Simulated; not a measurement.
# Ge2Ru2YbB2Si2Ce, r2SCAN: a self-consistent calculation at fixed positions

Program: an electronic-structure code (development build), plane waves with its own PAW datasets. The cell is a stack of two films. It was generated, and needn't be a real material.

## Input

Lengths are in Å, energies in eV and positions fractional. Keys for the starting density, mixing and convergence are left out.

```yaml
crystal:
  lattice:
    - [4.042206, -0.019219, 0.0209]
    - [-1.077054, 7.494291, 0.06606]
    - [0.03194, 0.060847, 6.108218]
  atoms:
    - { symbol: Ge, position: [0.358288, 0.070897, 0.178152] }
    - { symbol: Ge, position: [0.106878, 0.482787, 0.297265] }
    - { symbol: Ru, position: [0.569676, 0.392898, 0.109742] }
    - { symbol: Ru, position: [0.939458, 0.170287, 0.343208] }
    - { symbol: Yb, position: [0.692182, 0.772137, 0.229588] }
    - { symbol: B, position: [0.162101, 0.659091, 0.923677] }
    - { symbol: B, position: [0.689334, 0.485038, 0.703757] }
    - { symbol: Si, position: [0.193692, 0.299364, 0.834014] }
    - { symbol: Si, position: [0.192616, 0.648634, 0.556838] }
    - { symbol: Ce, position: [0.712317, 0.962058, 0.695906] }
kpoints:
  mp_grid: { grid: [5, 3, 3], shift: [0.5, 0.0, 0.0] }
magnetization:
  spin_polarized: false
scf:
  occupations: { method: gaussian, width: 0.024 }
  lower_state_search: standard
hamiltonian:
  pseudopotentials: { kind: paw }
  xc: r2scan
basis:
  ecutwfc: 500
```

## Result

- Free energy: -42368.5898 eV per cell, -4236.8590 eV per atom (its zero depends on the PAW datasets)
- Energy extrapolated to zero smearing: -42368.5892 eV per cell
- Valence electrons: 110
- k-points at the start of the run: 23
- Spin: not polarised

Electrons near each atom are the smooth valence density's integral over a sphere (radii in Å: Ge 1.40, Ru 1.40, Yb 1.40, B 1.15, Si 1.40, Ce 1.40). The spheres may overlap, only waves up to 11 Å⁻¹ are summed, and the values aren't ionic charges.

| Atom | Electrons |
|---|---|
| Ge 1 | 13.39 |
| Ge 2 | 13.71 |
| Ru 3 | 15.39 |
| Ru 4 | 15.43 |
| Yb 5 | 22.15 |
| B 6 | 2.28 |
| B 7 | 2.25 |
| Si 8 | 3.19 |
| Si 9 | 3.75 |
| Ce 10 | 9.35 |

Long-wave Fourier components of the smooth valence density, as its integral over the cell times exp(-iG·r), in electrons:

| h k l | d, Å | Re | Im |
|---|---|---|---|
| 0 1 0 | 7.488 | 0.23 | -3.17 |
| 0 0 1 | 6.107 | 4.67 | -49.7 |
| 0 1 1 | 4.779 | -6.61 | 2.42 |
| 0 1 -1 | 4.688 | -3.05 | -4.62 |
| 1 0 0 | 3.998 | -4.72 | 14.6 |
| 1 -1 0 | 3.764 | 10.9 | 13.2 |
| 0 2 0 | 3.744 | 0.61 | 1.27 |
| 1 0 1 | 3.365 | -12.9 | 0.35 |
| 1 1 0 | 3.329 | -17.9 | -1.22 |
| 1 0 -1 | 3.325 | -22.7 | -2.44 |
| 0 2 1 | 3.220 | -3.28 | 17.0 |
| 1 -1 1 | 3.208 | 10.6 | -29.0 |
| 1 -1 -1 | 3.201 | 1.48 | -9.55 |
| 0 2 -1 | 3.164 | 3.06 | 0.17 |

This state isn't known to be the ground state.
